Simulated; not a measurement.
# Mg2V2O6, PBE: a self-consistent calculation at fixed positions

Program: an electronic-structure code (development build), plane waves with its own PAW datasets. The cell matches entry 9009749 of the Crystallography Open Database, at 1.008 times its volume per atom.

## Input

Lengths are in Å, energies in eV and positions fractional. Keys for the starting density, mixing and convergence are left out.

```yaml
crystal:
  lattice:
    - [5.256276, 0.0, 0.0]
    - [2.628138, -5.026696, 0.0]
    - [0.0, 0.0, -5.303395]
  atoms:
    - { symbol: Mg, position: [0.4267, 0.1466, 0.0] }
    - { symbol: Mg, position: [0.5733, 0.8534, 0.5] }
    - { symbol: V, position: [0.0686, 0.8628, 0.989] }
    - { symbol: V, position: [0.9314, 0.1372, 0.489] }
    - { symbol: O, position: [0.2333, 0.01, 0.736] }
    - { symbol: O, position: [0.7667, 0.99, 0.236] }
    - { symbol: O, position: [0.7567, 0.01, 0.736] }
    - { symbol: O, position: [0.2433, 0.99, 0.236] }
    - { symbol: O, position: [0.233, 0.534, 0.975] }
    - { symbol: O, position: [0.767, 0.466, 0.475] }
kpoints:
  mp_grid: { grid: [4, 4, 4], shift: [0.0, 0.0, 0.0] }
magnetization:
  spin_polarized: false
scf:
  occupations: { method: fermi_dirac }
  lower_state_search: "off"
hamiltonian:
  pseudopotentials: { kind: paw }
  xc: pbe
basis:
  ecutwfc: 420
```

## Result

- Free energy: -13087.1746 eV per cell, -1308.7175 eV per atom (its zero depends on the PAW datasets)
- Energy extrapolated to zero smearing: -13087.0811 eV per cell
- Valence electrons: 82
- k-points at the start of the run: 21
- Spin: not polarised

Electrons near each atom are the smooth valence density's integral over a sphere (radii in Å: Mg 1.40, V 1.40, O 0.95). The spheres may overlap, only waves up to 11 Å⁻¹ are summed, and the values aren't ionic charges.

| Atom | Electrons |
|---|---|
| Mg 1 | 9.73 |
| Mg 2 | 9.73 |
| V 3 | 13.75 |
| V 4 | 13.75 |
| O 5 | 5.78 |
| O 6 | 5.78 |
| O 7 | 5.78 |
| O 8 | 5.78 |
| O 9 | 5.75 |
| O 10 | 5.75 |

Long-wave Fourier components of the smooth valence density, as the integral over the cell of the density times exp(-iG·r), in electrons:

| h k l | d, Å | Re | Im |
|---|---|---|---|
| 0 1 0 | 5.027 | 35.3 | 0.00 |
| 1 0 0 | 4.658 | 6.69 | 0.00 |
| 1 1 0 | 4.658 | 6.69 | 0.00 |
| 0 1 1 | 3.648 | -0.02 | 4.11 |
| 0 1 -1 | 3.648 | 0.02 | 4.11 |
| 1 0 1 | 3.500 | 2.03 | -23.9 |
| 1 0 -1 | 3.500 | -2.03 | -23.9 |
| 1 1 1 | 3.500 | -2.03 | 23.9 |
| 1 1 -1 | 3.500 | 2.03 | 23.9 |
| 1 2 0 | 2.826 | 0.15 | 0.00 |
| 1 -1 0 | 2.826 | 0.15 | 0.00 |
| 0 0 2 | 2.652 | 19.7 | 1.65 |
| 2 1 0 | 2.628 | 19.9 | 0.00 |
| 0 2 0 | 2.513 | 17.4 | 0.00 |

This state isn't known to be the ground state.
